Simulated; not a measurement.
# Ga3Nb, PBEsol with spin-orbit coupling: a self-consistent calculation at fixed positions

Program: an electronic-structure code (development build), plane waves with its own PAW datasets. The cell is strained, with displaced atoms. It was generated, and needn't be a real material.

## Input

Lengths are in Å, energies in eV and positions fractional. Keys for the starting density, mixing and convergence are left out.

```yaml
crystal:
  lattice:
    - [0.038663, 3.724036, 0.174429]
    - [3.879635, 0.038663, -0.028761]
    - [1.992152, 1.681193, -4.235159]
  atoms:
    - { symbol: Ga, position: [0.509215, 0.497661, 0.973395] }
    - { symbol: Ga, position: [0.734023, 0.357315, 0.456371] }
    - { symbol: Ga, position: [0.203171, 0.756138, 0.487601] }
    - { symbol: Nb, position: [0.022046, 0.986863, 0.972494], spin: 1, spin_axis: [0.40059, 0.33806, -0.85161] }
kpoints:
  mp_grid: { grid: [5, 5, 4], shift: [0.5, 0.0, 0.0] }
magnetization:
  noncollinear: true
  spin_orbit: true
scf:
  occupations: { method: cold, width: 0.2178 }
hamiltonian:
  pseudopotentials: { kind: paw_fr }
  xc: pbesol
basis:
  ecutwfc: 420
```

## Result

- Free energy: -15727.0215 eV per cell, -3931.7554 eV per atom (its zero depends on the PAW datasets)
- Energy extrapolated to zero smearing: -15727.0245 eV per cell
- Valence electrons: 52
- k-points at the start of the run: 100
- Spin: spinor wavefunctions, with every site's spin moment under 0.01 μB

Electrons near each atom are the smooth valence density's integral over a sphere (radii in Å: Ga 1.40, Nb 1.40). The spheres may overlap, only waves up to 11 Å⁻¹ are summed, and the values aren't ionic charges.

| Atom | Electrons |
|---|---|
| Ga 1 | 12.34 |
| Ga 2 | 12.37 |
| Ga 3 | 12.34 |
| Nb 4 | 11.53 |

Long-wave Fourier components of the smooth valence density, as its integral over the cell times exp(-iG·r), in electrons:

| h k l | d, Å | Re | Im |
|---|---|---|---|
| 0 0 1 | 4.293 | -1.27 | -0.36 |
| 0 1 1 | 3.557 | 2.35 | -0.49 |
| 1 0 0 | 3.529 | 0.01 | -0.20 |
| 0 1 0 | 3.513 | -7.63 | 2.71 |
| 1 0 1 | 3.296 | -1.98 | -0.79 |
| 1 1 1 | 2.711 | -1.80 | 1.50 |
| 1 -1 0 | 2.653 | 0.10 | -10.6 |
| 1 0 -1 | 2.376 | -6.04 | 0.21 |
| 1 1 0 | 2.353 | 26.8 | -2.87 |
| 1 -1 -1 | 2.340 | 26.4 | 2.01 |
| 0 1 2 | 2.321 | -4.88 | -0.69 |
| 0 1 -1 | 2.285 | 2.32 | -2.41 |
| 1 1 2 | 2.236 | 25.9 | 6.25 |
| 1 -1 1 | 2.182 | 22.0 | 9.83 |

This state isn't known to be the ground state.
